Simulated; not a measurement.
# I6B2, PBE: a self-consistent calculation at fixed positions

Program: an electronic-structure code (development build), plane waves with its own PAW datasets. The cell is a slab in vacuum. It was generated, and needn't be a real material.

## Input

Lengths are in Å, energies in eV and positions fractional. Keys for the starting density, mixing and convergence are left out.

```yaml
crystal:
  lattice:
    - [7.575498, 0.0, 0.0]
    - [0.033011, -7.048612, 0.0]
    - [0.0, 0.0, 14.162542]
  atoms:
    - { symbol: I, position: [0.251587, 0.032657, 0.290263] }
    - { symbol: I, position: [0.750011, 0.872127, 0.133395] }
    - { symbol: I, position: [0.247078, 0.523322, 0.119121] }
    - { symbol: I, position: [0.744856, 0.317825, 0.269431] }
    - { symbol: I, position: [0.248609, 0.469064, 0.425973] }
    - { symbol: I, position: [0.751292, 0.337721, 0.006366] }
    - { symbol: B, position: [0.255706, 0.177205, 0.420509] }
    - { symbol: B, position: [0.749567, 0.177093, 0.134077] }
kpoints:
  mp_grid: { grid: [3, 3, 1], shift: [0.0, 0.0, 0.0] }
magnetization:
  spin_polarized: false
scf:
  occupations: { method: fermi_dirac }
  lower_state_search: "off"
hamiltonian:
  pseudopotentials: { kind: paw }
  xc: pbe
basis:
  ecutwfc: 420
```

## Result

- Free energy: -45386.4815 eV per cell, -5673.3102 eV per atom (its zero depends on the PAW datasets)
- Energy extrapolated to zero smearing: -45386.3736 eV per cell
- Valence electrons: 108
- k-points at the start of the run: 5
- Spin: not polarised

Electrons near each atom are the smooth valence density's integral over a sphere (radii in Å: I 1.40, B 1.15). The spheres may overlap, only waves up to 11 Å⁻¹ are summed, and the values aren't ionic charges.

| Atom | Electrons |
|---|---|
| I 1 | 15.07 |
| I 2 | 15.12 |
| I 3 | 14.97 |
| I 4 | 15.13 |
| I 5 | 15.12 |
| I 6 | 15.12 |
| B 7 | 2.59 |
| B 8 | 2.74 |

Long-wave Fourier components of the smooth valence density, as its integral over the cell times exp(-iG·r), in electrons:

| h k l | d, Å | Re | Im |
|---|---|---|---|
| 0 0 1 | 14.162 | 18.4 | -67.5 |
| 1 0 0 | 7.575 | -0.21 | -0.02 |
| 0 0 2 | 7.081 | -3.26 | -8.87 |
| 0 1 0 | 7.049 | -16.7 | -24.2 |
| 1 0 1 | 6.680 | -3.72 | 33.4 |
| 1 0 -1 | 6.680 | 4.49 | 32.6 |
| 0 1 1 | 6.310 | -13.2 | 1.64 |
| 0 1 -1 | 6.310 | 9.47 | 1.49 |
| 1 0 2 | 5.173 | 20.2 | -0.18 |
| 1 0 -2 | 5.173 | -18.7 | 0.63 |
| 1 1 0 | 5.172 | 10.6 | 11.2 |
| 1 -1 0 | 5.148 | -11.4 | 10.3 |
| 0 1 2 | 4.996 | -5.76 | -1.25 |
| 0 1 -2 | 4.996 | -40.1 | 0.46 |

This state isn't known to be the ground state.
